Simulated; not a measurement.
# NbO3K, HSE06: a self-consistent calculation at fixed positions

Program: an electronic-structure code (development build), plane waves with its own PAW datasets. The cell is strained, with displaced atoms. It was generated, and needn't be a real material.

## Input

Lengths are in Å, energies in eV and positions fractional. Keys for the starting density, mixing and convergence are left out.

```yaml
crystal:
  lattice:
    - [3.905513, 0.011548, -0.030521]
    - [0.011548, 3.97271, -0.040905]
    - [-0.031033, -0.041591, 3.927449]
  atoms:
    - { symbol: Nb, position: [0.46167, 0.471647, 0.520616], spin: 1.0 }
    - { symbol: O, position: [0.497924, 0.472096, 0.025368] }
    - { symbol: K, position: [0.04347, 0.010789, 0.953642] }
    - { symbol: O, position: [0.551645, 0.030066, 0.558831] }
    - { symbol: O, position: [0.97337, 0.432041, 0.480589] }
kpoints:
  mp_grid: { grid: [3, 3, 3], shift: [0, 0, 0] }
magnetization:
  spin_polarized: true
scf:
  occupations: { method: fermi_dirac }
hamiltonian:
  pseudopotentials: { kind: paw }
  xc: hse06
basis:
  ecutwfc: 420
```

## Result

The hybrid ran on the mesh above. Its free energy and density were then corrected to a 5×5×5 mesh, by adding the change that a PBE run showed between the two meshes.

- Free energy: -7798.5016 eV per cell, -1559.7003 eV per atom (its zero depends on the PAW datasets)
- Valence electrons: 40
- k-points at the start of the run: 14
- Spin: collinear, with every site's spin moment under 0.01 μB

Electrons near each atom are the smooth valence density's integral over a sphere (radii in Å: Nb 1.40, O 0.95, K 1.40). The spheres may overlap, only waves up to 11 Å⁻¹ are summed, and the values aren't ionic charges.

| Atom | Electrons |
|---|---|
| Nb 1 | 12.27 |
| O 2 | 5.84 |
| K 3 | 8.02 |
| O 4 | 5.86 |
| O 5 | 5.84 |

Long-wave Fourier components of the smooth valence density, as the integral over the cell of the density times exp(-iG·r), in electrons:

| h k l | d, Å | Re | Im |
|---|---|---|---|
| 0 1 0 | 3.972 | -6.77 | -6.02 |
| 0 0 1 | 3.926 | -7.11 | 3.27 |
| 1 0 0 | 3.905 | -7.03 | -1.22 |
| 0 1 -1 | 2.822 | 6.04 | -0.68 |
| 1 1 0 | 2.792 | 6.84 | 1.48 |
| 1 0 -1 | 2.791 | 5.34 | -1.06 |
| 1 -1 0 | 2.777 | 6.43 | 0.39 |
| 0 1 1 | 2.764 | 6.29 | 5.84 |
| 1 0 1 | 2.748 | 5.50 | -2.57 |
| 1 1 -1 | 2.304 | 9.30 | -2.33 |
| 1 -1 1 | 2.271 | 9.15 | -2.72 |
| 1 -1 -1 | 2.264 | 9.04 | -3.10 |
| 1 1 1 | 2.248 | 7.74 | -1.84 |
| 0 2 0 | 1.986 | 14.0 | 3.06 |

This state isn't known to be the ground state.
